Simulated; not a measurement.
# AuSc, r2SCAN: a self-consistent calculation at fixed positions

Program: an electronic-structure code (development build), plane waves with its own PAW datasets. The system is an isolated atom, molecule or cluster in a periodic box.

## Input

Lengths are in Å, energies in eV and positions fractional. Keys for the starting density, mixing and convergence are left out.

```yaml
crystal:
  lattice:
    - [12.299217, 0.0, 0.0]
    - [0.0, 11.49569, 0.0]
    - [0.0, 0.0, 10.398845]
  atoms:
    - { symbol: Au, position: [0.967821, 0.058843, 0.862581] }
    - { symbol: Sc, position: [0.927126, 0.857217, 0.685592] }
kpoints:
  mp_grid: { grid: [1, 1, 1], shift: [0.0, 0.0, 0.0] }
magnetization:
  spin_polarized: false
scf:
  occupations: { method: cold, width: 0.0884 }
  lower_state_search: "off"
hamiltonian:
  pseudopotentials: { kind: paw }
  xc: r2scan
basis:
  ecutwfc: 500
```

## Result

- Free energy: -15298.4774 eV per cell, -7649.2387 eV per atom (its zero depends on the PAW datasets)
- Energy extrapolated to zero smearing: -15298.4811 eV per cell
- Valence electrons: 30
- k-points at the start of the run: 1
- Spin: not polarised

Electrons near each atom are the smooth valence density's integral over a sphere (radii in Å: Au 1.40, Sc 1.40). The spheres may overlap, only waves up to 11 Å⁻¹ are summed, and the values aren't ionic charges.

| Atom | Electrons |
|---|---|
| Au 1 | 17.70 |
| Sc 2 | 9.09 |

Long-wave Fourier components of the smooth valence density, as its integral over the cell times exp(-iG·r), in electrons:

| h k l | d, Å | Re | Im |
|---|---|---|---|
| 1 0 0 | 12.299 | 27.4 | 8.25 |
| 0 1 0 | 11.496 | 23.7 | 1.25 |
| 0 0 1 | 10.399 | 8.03 | 23.3 |
| 1 1 0 | 8.398 | 19.9 | 6.56 |
| 1 -1 0 | 8.398 | 23.9 | 5.61 |
| 1 0 1 | 7.941 | 1.32 | 21.9 |
| 1 0 -1 | 7.941 | 14.6 | -20.5 |
| 0 1 1 | 7.712 | 6.37 | 11.2 |
| 0 1 -1 | 7.712 | 10.4 | -25.1 |
| 1 1 1 | 6.534 | 4.05 | 9.53 |
| 1 1 -1 | 6.534 | 16.2 | -20.0 |
| 1 -1 1 | 6.534 | 2.63 | 26.1 |
| 1 -1 -1 | 6.534 | 9.66 | -11.2 |
| 2 0 0 | 6.150 | 21.0 | 13.8 |

This state isn't known to be the ground state.
